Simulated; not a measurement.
# Rh3SrMo2, PBE: a self-consistent calculation at fixed positions

Program: an electronic-structure code (development build), plane waves with its own PAW datasets. The cell is a known structure type with other elements put in, then strained and with its atoms displaced. It was generated, and needn't be a real material.

## Input

Lengths are in Å, energies in eV and positions fractional. Keys for the starting density, mixing and convergence are left out.

```yaml
crystal:
  lattice:
    - [6.166547, 0.040464, -0.056749]
    - [-3.048231, 5.330716, 0.016317]
    - [-0.029842, -0.007321, 3.222046]
  atoms:
    - { symbol: Rh, position: [0.502548, 0.0132, 0.014272] }
    - { symbol: Rh, position: [0.490752, 0.488398, 0.00733] }
    - { symbol: Rh, position: [0.003488, 0.487714, 0.994688] }
    - { symbol: Sr, position: [0.997192, 0.978581, 0.506351] }
    - { symbol: Mo, position: [0.334603, 0.68369, 0.53017] }
    - { symbol: Mo, position: [0.64834, 0.308358, 0.512428] }
kpoints:
  mp_grid: { grid: [4, 4, 6], shift: [0.0, 0.5, 0.0] }
magnetization:
  spin_polarized: false
scf:
  occupations: { method: fermi_dirac }
  lower_state_search: "off"
hamiltonian:
  pseudopotentials: { kind: paw }
  xc: pbe
basis:
  ecutwfc: 420
```

## Result

- Free energy: -32661.0620 eV per cell, -5443.5103 eV per atom (its zero depends on the PAW datasets)
- Energy extrapolated to zero smearing: -32660.9362 eV per cell
- Valence electrons: 89
- k-points at the start of the run: 48
- Spin: not polarised

Electrons near each atom are the smooth valence density's integral over a sphere (radii in Å: Rh 1.40, Sr 1.40, Mo 1.40). The spheres may overlap, only waves up to 11 Å⁻¹ are summed, and the values aren't ionic charges.

| Atom | Electrons |
|---|---|
| Rh 1 | 17.07 |
| Rh 2 | 16.68 |
| Rh 3 | 16.66 |
| Sr 4 | 8.09 |
| Mo 5 | 13.26 |
| Mo 6 | 13.46 |

Long-wave Fourier components of the smooth valence density, as its integral over the cell times exp(-iG·r), in electrons:

| h k l | d, Å | Re | Im |
|---|---|---|---|
| 1 0 0 | 5.373 | -19.6 | -1.49 |
| 0 1 0 | 5.351 | -15.9 | -2.60 |
| 1 -1 0 | 5.312 | -19.7 | -0.98 |
| 0 0 1 | 3.222 | 12.6 | 1.29 |
| 1 1 0 | 3.105 | 9.17 | 3.89 |
| 2 -1 0 | 3.083 | 9.50 | 2.27 |
| 1 -2 0 | 3.070 | 8.98 | -3.70 |
| 1 0 -1 | 2.785 | -7.13 | -1.22 |
| 1 -1 -1 | 2.772 | -5.52 | 1.80 |
| 0 1 -1 | 2.765 | -7.99 | -1.26 |
| 0 1 1 | 2.755 | -9.56 | -3.97 |
| 1 0 1 | 2.741 | -5.63 | 0.46 |
| 1 -1 1 | 2.738 | -6.83 | 0.13 |
| 2 0 0 | 2.686 | 27.6 | -0.09 |

This state isn't known to be the ground state.
